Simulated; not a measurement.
# CdLu, BLYP +U with spin-orbit coupling: a self-consistent calculation at fixed positions

Program: an electronic-structure code (development build), plane waves with its own PAW datasets. The cell is a known structure type with other elements put in, then strained and with its atoms displaced. It was generated, and needn't be a real material.

## Input

Lengths are in Å, energies in eV and positions fractional. Keys for the starting density, mixing and convergence are left out.

```yaml
crystal:
  lattice:
    - [3.578137, 0.009653, -0.092842]
    - [0.009653, 3.536991, 0.072848]
    - [-0.092842, 0.072848, 3.561336]
  atoms:
    - { symbol: Cd, position: [0.006007, 0.021256, 0.028439] }
    - { symbol: Lu, position: [0.471188, 0.505089, 0.448681] }
kpoints:
  mp_grid: { grid: [5, 5, 5], shift: [0.5, 0.5, 0.0] }
magnetization:
  noncollinear: true
  spin_orbit: true
scf:
  occupations: { method: fermi_dirac, width: 0.0485 }
hamiltonian:
  pseudopotentials: { kind: paw_fr }
  xc: blyp
  hubbard:
    projectors: all-electron-ortho-atomic
    sites: [{ species: Cd, l: d, u_eff: 5.38 }]
basis:
  ecutwfc: 420
```

## Result

- Free energy: -23045.9286 eV per cell, -11522.9643 eV per atom (its zero depends on the PAW datasets)
- Energy extrapolated to zero smearing: -23045.9224 eV per cell
- Valence electrons: 45
- k-points at the start of the run: 63
- Spin: spinor wavefunctions, with every site's spin moment under 0.01 μB

Electrons near each atom are the smooth valence density's integral over a sphere (radii in Å: Cd 1.40, Lu 1.40). The spheres may overlap, only waves up to 11 Å⁻¹ are summed, and the values aren't ionic charges.

| Atom | Electrons |
|---|---|
| Cd 1 | 19.04 |
| Lu 2 | 22.93 |

Eigenvalues of the Hubbard occupation matrices (spin and orbital together):

- Cd 1 4d: 0.99 0.99 0.99 0.99 0.99 0.99 1.00 1.00 1.00 1.00

Long-wave Fourier components of the smooth valence density, as its integral over the cell times exp(-iG·r), in electrons:

| h k l | d, Å | Re | Im |
|---|---|---|---|
| 1 0 0 | 3.574 | -3.50 | -3.97 |
| 0 0 1 | 3.555 | -3.04 | -8.64 |
| 0 1 0 | 3.535 | -3.91 | -1.39 |
| 1 0 -1 | 2.589 | 27.4 | -0.51 |
| 0 1 1 | 2.560 | 26.2 | 0.76 |
| 1 1 0 | 2.522 | 26.7 | 0.27 |
| 1 -1 0 | 2.505 | 26.5 | 4.32 |
| 1 0 1 | 2.458 | 24.4 | 4.77 |
| 0 1 -1 | 2.457 | 25.5 | -4.69 |
| 1 -1 -1 | 2.114 | -3.84 | 4.10 |
| 1 1 -1 | 2.064 | -3.33 | 2.32 |
| 1 1 1 | 2.050 | -2.69 | -9.10 |
| 1 -1 1 | 1.987 | -1.75 | -7.14 |
| 2 0 0 | 1.787 | 18.2 | 3.32 |

This state isn't known to be the ground state.
